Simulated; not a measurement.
# Pt4Sn2Y4, HSE06: a self-consistent calculation at fixed positions

Program: an electronic-structure code (development build), plane waves with its own PAW datasets. The cell is a known structure type with other elements put in, then strained and with its atoms displaced. It was generated, and needn't be a real material.

## Input

Lengths are in Å, energies in eV and positions fractional. Keys for the starting density, mixing and convergence are left out.

```yaml
crystal:
  lattice:
    - [4.77229, 2.839079, 0.002118]
    - [4.787551, -2.86513, -0.004235]
    - [1.652383, -0.01321, -7.762157]
  atoms:
    - { symbol: Pt, position: [0.272197, 0.982331, 0.00613] }
    - { symbol: Pt, position: [0.008186, 0.725166, 0.511642] }
    - { symbol: Pt, position: [0.752995, 0.982144, 0.003849] }
    - { symbol: Pt, position: [0.985371, 0.248792, 0.503747] }
    - { symbol: Sn, position: [0.12694, 0.869581, 0.744001] }
    - { symbol: Sn, position: [0.871511, 0.127247, 0.233349] }
    - { symbol: "Y", position: [0.471507, 0.258061, 0.646834] }
    - { symbol: "Y", position: [0.770529, 0.526356, 0.840288] }
    - { symbol: "Y", position: [0.526206, 0.786788, 0.356759] }
    - { symbol: "Y", position: [0.20316, 0.466119, 0.186551] }
kpoints:
  mp_grid: { grid: [2, 2, 2], shift: [0, 0, 0] }
magnetization:
  spin_polarized: false
scf:
  occupations: { method: fermi_dirac }
hamiltonian:
  pseudopotentials: { kind: paw }
  xc: hse06
basis:
  ecutwfc: 420
```

## Result

The hybrid ran on the mesh above. Its free energy and density were then corrected to a 4×4×3 mesh, by adding the change that a PBE run showed between the two meshes.

- Free energy: -77572.2034 eV per cell, -7757.2203 eV per atom (its zero depends on the PAW datasets)
- Valence electrons: 144
- k-points at the start of the run: 8
- Spin: not polarised

Electrons near each atom are the smooth valence density's integral over a sphere (radii in Å: Pt 1.40, Sn 1.40, Y 1.40). The spheres may overlap, only waves up to 11 Å⁻¹ are summed, and the values aren't ionic charges.

| Atom | Electrons |
|---|---|
| Pt 1 | 17.21 |
| Pt 2 | 17.30 |
| Pt 3 | 17.28 |
| Pt 4 | 17.30 |
| Sn 5 | 12.76 |
| Sn 6 | 12.72 |
| Y 7 | 8.87 |
| Y 8 | 8.83 |
| Y 9 | 8.85 |
| Y 10 | 8.84 |

Long-wave Fourier components of the smooth valence density, as its integral over the cell times exp(-iG·r), in electrons:

| h k l | d, Å | Re | Im |
|---|---|---|---|
| 0 0 1 | 7.762 | -1.98 | 0.00 |
| 0 1 0 | 4.880 | 28.4 | 2.73 |
| 1 0 0 | 4.859 | 30.8 | 0.98 |
| 1 1 0 | 4.675 | 9.94 | 0.14 |
| 1 1 1 | 4.434 | -1.49 | 1.51 |
| 0 1 1 | 4.354 | 16.3 | 0.05 |
| 1 0 1 | 4.331 | -14.7 | 2.16 |
| 0 1 -1 | 3.939 | 28.8 | 4.33 |
| 1 0 -1 | 3.935 | -22.6 | 1.46 |
| 0 0 2 | 3.881 | 22.4 | -5.70 |
| 1 1 -1 | 3.680 | -0.71 | -3.94 |
| 1 1 2 | 3.349 | 4.63 | -5.24 |
| 0 1 2 | 3.216 | 3.43 | 0.36 |
| 1 0 2 | 3.203 | 0.68 | -2.28 |

This state isn't known to be the ground state.
